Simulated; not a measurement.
# Al2B2Br6, a composed functional: a self-consistent calculation at fixed positions

Program: an electronic-structure code (development build), plane waves with its own PAW datasets. The cell is a known structure type with other elements put in, at an estimated volume. It was generated, and needn't be a real material.

## Input

Lengths are in Å, energies in eV and positions fractional. Keys for the starting density, mixing and convergence are left out.

```yaml
crystal:
  lattice:
    - [6.240977, 0.0, 0.0]
    - [-3.120488, 5.404853, 0.0]
    - [-3.120488, 1.801618, 6.405774]
  atoms:
    - { symbol: Al, position: [0.0, 0.0, 0.0] }
    - { symbol: Al, position: [0.5, 0.5, 0.5] }
    - { symbol: B, position: [0.25, 0.75, 0.75] }
    - { symbol: B, position: [0.75, 0.25, 0.25] }
    - { symbol: Br, position: [0.94096, 0.75, 0.75] }
    - { symbol: Br, position: [0.25, 0.44096, 0.75] }
    - { symbol: Br, position: [0.55904, 0.05904, 0.75] }
    - { symbol: Br, position: [0.05904, 0.25, 0.25] }
    - { symbol: Br, position: [0.75, 0.55904, 0.25] }
    - { symbol: Br, position: [0.44096, 0.94096, 0.25] }
kpoints:
  mp_grid: { grid: [4, 4, 3], shift: [0.0, 0.0, 0.0] }
magnetization:
  spin_polarized: false
scf:
  occupations: { method: tetrahedron }
  lower_state_search: "off"
hamiltonian:
  pseudopotentials: { kind: paw }
  xc: { exchange: r2scan, correlation: pbesol }
basis:
  ecutwfc: 500
```

## Result

- Free energy: -18189.1515 eV per cell, -1818.9152 eV per atom (its zero depends on the PAW datasets)
- Valence electrons: 54
- k-points at the start of the run: 17
- Spin: not polarised

Electrons near each atom are the smooth valence density's integral over a sphere (radii in Å: Al 1.40, B 1.15, Br 1.40). The spheres may overlap, only waves up to 11 Å⁻¹ are summed, and the values aren't ionic charges.

| Atom | Electrons |
|---|---|
| Al 1 | 1.98 |
| Al 2 | 1.98 |
| B 3 | 3.13 |
| B 4 | 3.13 |
| Br 5 | 6.32 |
| Br 6 | 6.32 |
| Br 7 | 6.32 |
| Br 8 | 6.32 |
| Br 9 | 6.32 |
| Br 10 | 6.32 |

Long-wave Fourier components of the smooth valence density, as its integral over the cell times exp(-iG·r), in electrons:

| h k l | d, Å | Re | Im |
|---|---|---|---|
| 0 1 1 | 4.711 | -4.06 | 0.00 |
| 1 0 -1 | 4.711 | -4.06 | 0.00 |
| 1 -1 0 | 4.711 | -4.06 | 0.00 |
| 1 -1 -2 | 3.591 | 7.01 | 0.00 |
| 0 1 -1 | 3.591 | 7.01 | 0.00 |
| 1 0 1 | 3.591 | 7.01 | 0.00 |
| 0 0 2 | 3.203 | -19.9 | 0.00 |
| 1 -2 -1 | 3.120 | -4.74 | 0.00 |
| 1 1 0 | 3.120 | -4.74 | 0.00 |
| 2 -1 -1 | 3.120 | -4.74 | 0.00 |
| 1 1 1 | 2.805 | -12.8 | 0.00 |
| 1 -2 0 | 2.805 | -12.8 | 0.00 |
| 1 -2 -2 | 2.805 | 12.8 | 0.00 |
| 1 1 -1 | 2.805 | 12.8 | 0.00 |

This state isn't known to be the ground state.
